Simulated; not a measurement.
# Lu2Cl2O4H4, a composed functional: a self-consistent calculation at fixed positions

Program: an electronic-structure code (development build), plane waves with its own PAW datasets. The cell is a known structure type with other elements put in, at an estimated volume. It was generated, and needn't be a real material.

## Input

Lengths are in Å, energies in eV and positions fractional. Keys for the starting density, mixing and convergence are left out.

```yaml
crystal:
  lattice:
    - [6.12961, 0.0, 0.0]
    - [0.0, 3.607921, 0.0]
    - [-2.026406, 0.0, 6.226273]
  atoms:
    - { symbol: Lu, position: [0.28985, 0.25, 0.1169] }
    - { symbol: Lu, position: [0.71015, 0.75, 0.8831] }
    - { symbol: Cl, position: [0.2365, 0.75, 0.4321] }
    - { symbol: Cl, position: [0.7635, 0.25, 0.5679] }
    - { symbol: O, position: [0.1015, 0.75, 0.9096] }
    - { symbol: O, position: [0.8985, 0.25, 0.0904] }
    - { symbol: H, position: [0.1228, 0.75, 0.769] }
    - { symbol: H, position: [0.8772, 0.25, 0.231] }
    - { symbol: O, position: [0.5529, 0.75, 0.1632] }
    - { symbol: O, position: [0.4471, 0.25, 0.8368] }
    - { symbol: H, position: [0.6681, 0.75, 0.3032] }
    - { symbol: H, position: [0.3319, 0.25, 0.6968] }
kpoints:
  mp_grid: { grid: [3, 5, 3], shift: [0.5, 0.0, 0.5] }
magnetization:
  spin_polarized: false
scf:
  occupations: { method: gaussian, width: 0.132 }
  lower_state_search: "off"
hamiltonian:
  pseudopotentials: { kind: paw }
  xc: { exchange: b88, correlation: pbe }
basis:
  ecutwfc: 420
```

## Result

- Free energy: -34053.3160 eV per cell, -2837.7763 eV per atom (its zero depends on the PAW datasets)
- Energy extrapolated to zero smearing: -34053.3160 eV per cell
- Valence electrons: 92
- k-points at the start of the run: 15
- Spin: not polarised

Electrons near each atom are the smooth valence density's integral over a sphere (radii in Å: Lu 1.40, Cl 1.28, O 0.95, H 0.66). The spheres may overlap, only waves up to 11 Å⁻¹ are summed, and the values aren't ionic charges.

| Atom | Electrons |
|---|---|
| Lu 1 | 22.84 |
| Lu 2 | 22.84 |
| Cl 3 | 6.26 |
| Cl 4 | 6.26 |
| O 5 | 5.90 |
| O 6 | 5.90 |
| H 7 | 1.05 |
| H 8 | 1.05 |
| O 9 | 5.89 |
| O 10 | 5.89 |
| H 11 | 1.05 |
| H 12 | 1.05 |

Long-wave Fourier components of the smooth valence density, as its integral over the cell times exp(-iG·r), in electrons:

| h k l | d, Å | Re | Im |
|---|---|---|---|
| 0 0 1 | 6.226 | 37.3 | 0.00 |
| 1 0 0 | 5.829 | -11.1 | 0.00 |
| 1 0 -1 | 5.118 | 17.1 | 0.00 |
| 1 0 1 | 3.719 | -26.2 | 0.00 |
| 1 0 -2 | 3.186 | 27.4 | 0.00 |
| 0 1 1 | 3.122 | -17.5 | 0.00 |
| 0 1 -1 | 3.122 | 17.5 | 0.00 |
| 0 0 2 | 3.113 | 6.31 | 0.00 |
| 1 1 0 | 3.068 | -24.1 | 0.00 |
| 1 -1 0 | 3.068 | 24.1 | 0.00 |
| 2 0 -1 | 3.023 | -20.6 | 0.00 |
| 1 1 -1 | 2.949 | -20.9 | 0.00 |
| 1 -1 -1 | 2.949 | 20.9 | 0.00 |
| 2 0 0 | 2.914 | -27.2 | 0.00 |

This state isn't known to be the ground state.
